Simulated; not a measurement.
# O4Sr2Cu2, r2SCAN with spin-orbit coupling: a self-consistent calculation at fixed positions

Program: an electronic-structure code (development build), plane waves with its own PAW datasets. The cell is a known structure type with other elements put in, at an estimated volume. It was generated, and needn't be a real material.

## Input

Lengths are in Å, energies in eV and positions fractional. Keys for the starting density, mixing and convergence are left out.

```yaml
crystal:
  lattice:
    - [3.079583, 0.0, 0.0]
    - [0.0, 6.827002, 0.0]
    - [0.0, 0.0, 5.154182]
  atoms:
    - { symbol: O, position: [0.25, 0.172, 0.75] }
    - { symbol: O, position: [0.75, 0.828, 0.25] }
    - { symbol: Sr, position: [0.25, 0.133, 0.25] }
    - { symbol: Sr, position: [0.75, 0.867, 0.75] }
    - { symbol: O, position: [0.25, 0.582, 0.75] }
    - { symbol: O, position: [0.75, 0.418, 0.25] }
    - { symbol: Cu, position: [0.25, 0.6265, 0.25], spin: 1, spin_axis: [1.0, 0.0, 0.0] }
    - { symbol: Cu, position: [0.75, 0.3735, 0.75], spin: 1, spin_axis: [1.0, 0.0, 0.0] }
kpoints:
  mp_grid: { grid: [6, 3, 4], shift: [0.5, 0.5, 0.0] }
magnetization:
  noncollinear: true
  spin_orbit: true
scf:
  occupations: { method: fermi_dirac }
hamiltonian:
  pseudopotentials: { kind: paw_fr }
  xc: r2scan
basis:
  ecutwfc: 500
```

## Result

- Free energy: -22637.3368 eV per cell, -2829.6671 eV per atom (its zero depends on the PAW datasets)
- Energy extrapolated to zero smearing: -22637.3274 eV per cell
- Valence electrons: 82
- k-points at the start of the run: 18
- Spin: spinor wavefunctions
- Total spin moment of the cell: about (2.0, 0.0, 0.0) μB

Electrons near each atom are the smooth valence density's integral over a sphere (radii in Å: O 0.95, Sr 1.40, Cu 1.40). The spheres may overlap, only waves up to 11 Å⁻¹ are summed, and the values aren't ionic charges. The spin moments are the program's own, under a smooth weight round each atom that overlaps its neighbours', so an atom can show some of a neighbour's spin and they needn't add up to the total.

| Atom | Electrons | Spin moment (x, y, z), μB |
|---|---|---|
| O 1 | 5.68 | 0.16, 0.00, 0.00 |
| O 2 | 5.68 | 0.16, 0.00, 0.00 |
| Sr 3 | 8.12 | 0.01, 0.00, 0.00 |
| Sr 4 | 8.12 | 0.01, 0.00, 0.00 |
| O 5 | 5.63 | 0.25, 0.00, 0.00 |
| O 6 | 5.63 | 0.25, 0.00, 0.00 |
| Cu 7 | 18.45 | 0.64, 0.00, 0.00 |
| Cu 8 | 18.45 | 0.64, 0.00, 0.00 |

Long-wave Fourier components of the smooth valence density, as the integral over the cell of the density times exp(-iG·r), in electrons:

| h k l | d, Å | Re | Im |
|---|---|---|---|
| 0 1 0 | 6.827 | -18.6 | 0.00 |
| 0 1 1 | 4.114 | 17.8 | 0.00 |
| 0 1 -1 | 4.114 | -17.8 | 0.00 |
| 0 2 0 | 3.413 | -2.09 | 0.00 |
| 0 2 1 | 2.846 | -21.9 | 0.00 |
| 0 2 -1 | 2.846 | 21.9 | 0.00 |
| 1 1 0 | 2.807 | 10.3 | 0.00 |
| 1 -1 0 | 2.807 | -10.3 | 0.00 |
| 1 0 1 | 2.644 | -18.6 | 0.00 |
| 1 0 -1 | 2.644 | 18.6 | 0.00 |
| 0 0 2 | 2.577 | -50.5 | 0.00 |
| 1 1 1 | 2.465 | 10.6 | 0.00 |
| 1 1 -1 | 2.465 | -10.6 | 0.00 |
| 1 -1 1 | 2.465 | 10.6 | 0.00 |

This state isn't known to be the ground state.
